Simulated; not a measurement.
# N2F6H6Ga2, r2SCAN: a self-consistent calculation at fixed positions

Program: an electronic-structure code (development build), plane waves with its own PAW datasets. The cell is a slab in vacuum. It was generated, and needn't be a real material.

## Input

Lengths are in Å, energies in eV and positions fractional. Keys for the starting density, mixing and convergence are left out.

```yaml
crystal:
  lattice:
    - [5.588173, 0.0, 0.0]
    - [-0.040572, -5.271357, 0.0]
    - [0.0, 0.0, 20.16877608]
  atoms:
    - { symbol: "N", position: [0.044442, 0.73911, 0.52075028] }
    - { symbol: "N", position: [0.527708, 0.211172, 0.52217991] }
    - { symbol: F, position: [0.551493, 0.680911, 0.57855648] }
    - { symbol: F, position: [0.036385, 0.220395, 0.57719678] }
    - { symbol: F, position: [0.287239, 0.482625, 0.4305203] }
    - { symbol: F, position: [0.796196, 0.481454, 0.43423326] }
    - { symbol: H, position: [0.190141, 0.67962, 0.53911424] }
    - { symbol: H, position: [0.363785, 0.23963, 0.54294099] }
    - { symbol: H, position: [0.688318, 0.2349, 0.54016691] }
    - { symbol: H, position: [0.871175, 0.677586, 0.54076699] }
    - { symbol: Ga, position: [0.045128, 0.723327, 0.42960938] }
    - { symbol: Ga, position: [0.545104, 0.249862, 0.43226522] }
    - { symbol: H, position: [0.041551, 0.9108, 0.53602105] }
    - { symbol: H, position: [0.535161, 0.018481, 0.53386866] }
    - { symbol: F, position: [0.308729, 0.993978, 0.42420171] }
    - { symbol: F, position: [0.794288, 0.994922, 0.42144352] }
kpoints:
  mp_grid: { grid: [3, 4, 1], shift: [0.5, 0.0, 0.0] }
magnetization:
  spin_polarized: false
scf:
  occupations: { method: methfessel_paxton, width: 0.1849 }
  lower_state_search: "off"
hamiltonian:
  pseudopotentials: { kind: paw }
  xc: r2scan
efield:
  axis: 3
  dipole_correction: true
basis:
  ecutwfc: 500
```

## Result

- Free energy: -13305.8591 eV per cell, -831.6162 eV per atom (its zero depends on the PAW datasets)
- Energy extrapolated to zero smearing: -13305.8665 eV per cell
- Valence electrons: 84
- k-points at the start of the run: 7
- Spin: not polarised

Electrons near each atom are the smooth valence density's integral over a sphere (radii in Å: N 1.02, F 0.96, H 0.66, Ga 1.40). The spheres may overlap, only waves up to 11 Å⁻¹ are summed, and the values aren't ionic charges.

| Atom | Electrons |
|---|---|
| N 1 | 5.68 |
| N 2 | 5.65 |
| F 3 | 6.59 |
| F 4 | 6.61 |
| F 5 | 6.78 |
| F 6 | 6.79 |
| H 7 | 1.07 |
| H 8 | 0.92 |
| H 9 | 1.02 |
| H 10 | 0.79 |
| Ga 11 | 12.82 |
| Ga 12 | 13.11 |
| H 13 | 1.08 |
| H 14 | 0.90 |
| F 15 | 6.75 |
| F 16 | 6.74 |

Long-wave Fourier components of the smooth valence density, as its integral over the cell times exp(-iG·r), in electrons:

| h k l | d, Å | Re | Im |
|---|---|---|---|
| 0 0 1 | 20.169 | -76.2 | -13.4 |
| 0 0 2 | 10.084 | 54.7 | 23.5 |
| 0 0 3 | 6.723 | -25.4 | -28.0 |
| 1 0 0 | 5.588 | -0.11 | 0.17 |
| 1 0 1 | 5.385 | -0.13 | -0.17 |
| 1 0 -1 | 5.385 | 0.42 | -0.06 |
| 0 1 0 | 5.271 | -1.58 | -1.38 |
| 0 1 1 | 5.100 | 1.52 | 0.79 |
| 0 1 -1 | 5.100 | 1.69 | 1.84 |
| 0 0 4 | 5.042 | -4.70 | 26.1 |
| 1 0 2 | 4.888 | 0.22 | 0.00 |
| 1 0 -2 | 4.888 | -0.68 | -0.05 |
| 0 1 2 | 4.672 | -1.38 | -0.60 |
| 0 1 -2 | 4.672 | -1.82 | -1.66 |

This state isn't known to be the ground state.
